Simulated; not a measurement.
# K2Yb2Si2S7, a composed functional: a self-consistent calculation at fixed positions

Program: an electronic-structure code (development build), plane waves with its own PAW datasets. The cell is a crystal's, with a point defect. It was generated, and needn't be a real material.

## Input

Lengths are in Å, energies in eV and positions fractional. Keys for the starting density, mixing and convergence are left out.

```yaml
crystal:
  lattice:
    - [5.913127, -0.073422, -0.222195]
    - [-0.076224, 6.840628, 0.21148]
    - [-2.777983, 0.29371, 8.180228]
  atoms:
    - { symbol: K, position: [0.26782, 0.230199, 0.054494] }
    - { symbol: K, position: [0.731329, 0.728614, 0.920637] }
    - { symbol: Yb, position: [0.232393, 0.158081, 0.570434] }
    - { symbol: Yb, position: [0.744331, 0.671695, 0.463893] }
    - { symbol: Si, position: [0.222589, 0.726246, 0.331916] }
    - { symbol: Si, position: [0.829332, 0.248022, 0.65987] }
    - { symbol: S, position: [0.056753, 0.463178, 0.291349] }
    - { symbol: S, position: [0.960661, 0.965462, 0.738414] }
    - { symbol: S, position: [0.971282, 0.902045, 0.288154] }
    - { symbol: S, position: [0.050204, 0.463735, 0.725087] }
    - { symbol: S, position: [0.579673, 0.220554, 0.839926] }
    - { symbol: S, position: [0.426625, 0.699784, 0.159025] }
    - { symbol: S, position: [0.542731, 0.25588, 0.43902] }
kpoints:
  mp_grid: { grid: [3, 3, 3], shift: [0.5, 0.0, 0.0] }
magnetization:
  spin_polarized: false
scf:
  occupations: { method: fermi_dirac }
  lower_state_search: "off"
hamiltonian:
  pseudopotentials: { kind: paw }
  xc:
    exchange: { pbe: { weight: 1.0, kappa: 0.634, mu: 0.168 } }
    correlation: pbe
basis:
  ecutwfc: 420
```

## Result

- Free energy: -37988.2757 eV per cell, -2922.1751 eV per atom (its zero depends on the PAW datasets)
- Energy extrapolated to zero smearing: -37988.0714 eV per cell
- Valence electrons: 116
- k-points at the start of the run: 14
- Spin: not polarised

Electrons near each atom are the smooth valence density's integral over a sphere (radii in Å: K 1.40, Yb 1.40, Si 1.40, S 1.32). The spheres may overlap, only waves up to 11 Å⁻¹ are summed, and the values aren't ionic charges.

| Atom | Electrons |
|---|---|
| K 1 | 7.84 |
| K 2 | 7.84 |
| Yb 3 | 22.11 |
| Yb 4 | 22.03 |
| Si 5 | 4.40 |
| Si 6 | 4.47 |
| S 7 | 5.46 |
| S 8 | 5.48 |
| S 9 | 5.64 |
| S 10 | 5.61 |
| S 11 | 5.31 |
| S 12 | 5.33 |
| S 13 | 5.53 |

Long-wave Fourier components of the smooth valence density, as its integral over the cell times exp(-iG·r), in electrons:

| h k l | d, Å | Re | Im |
|---|---|---|---|
| 0 0 1 | 8.059 | -33.7 | 3.80 |
| 0 1 0 | 6.829 | -0.54 | -2.83 |
| 1 0 -1 | 5.579 | -7.12 | -6.41 |
| 1 0 0 | 5.528 | 6.77 | 0.16 |
| 0 1 1 | 5.377 | 18.0 | 11.2 |
| 0 1 -1 | 5.057 | -17.4 | -7.92 |
| 1 -1 -1 | 4.417 | -23.3 | 14.2 |
| 1 -1 0 | 4.298 | 40.3 | -18.3 |
| 1 1 0 | 4.295 | -36.9 | -13.5 |
| 1 1 -1 | 4.231 | 16.2 | 19.7 |
| 0 0 2 | 4.029 | 20.6 | -0.40 |
| 1 0 -2 | 4.006 | 18.5 | 8.58 |
| 1 0 1 | 3.949 | -4.74 | 0.64 |
| 0 1 2 | 3.569 | -22.9 | -11.2 |

This state isn't known to be the ground state.
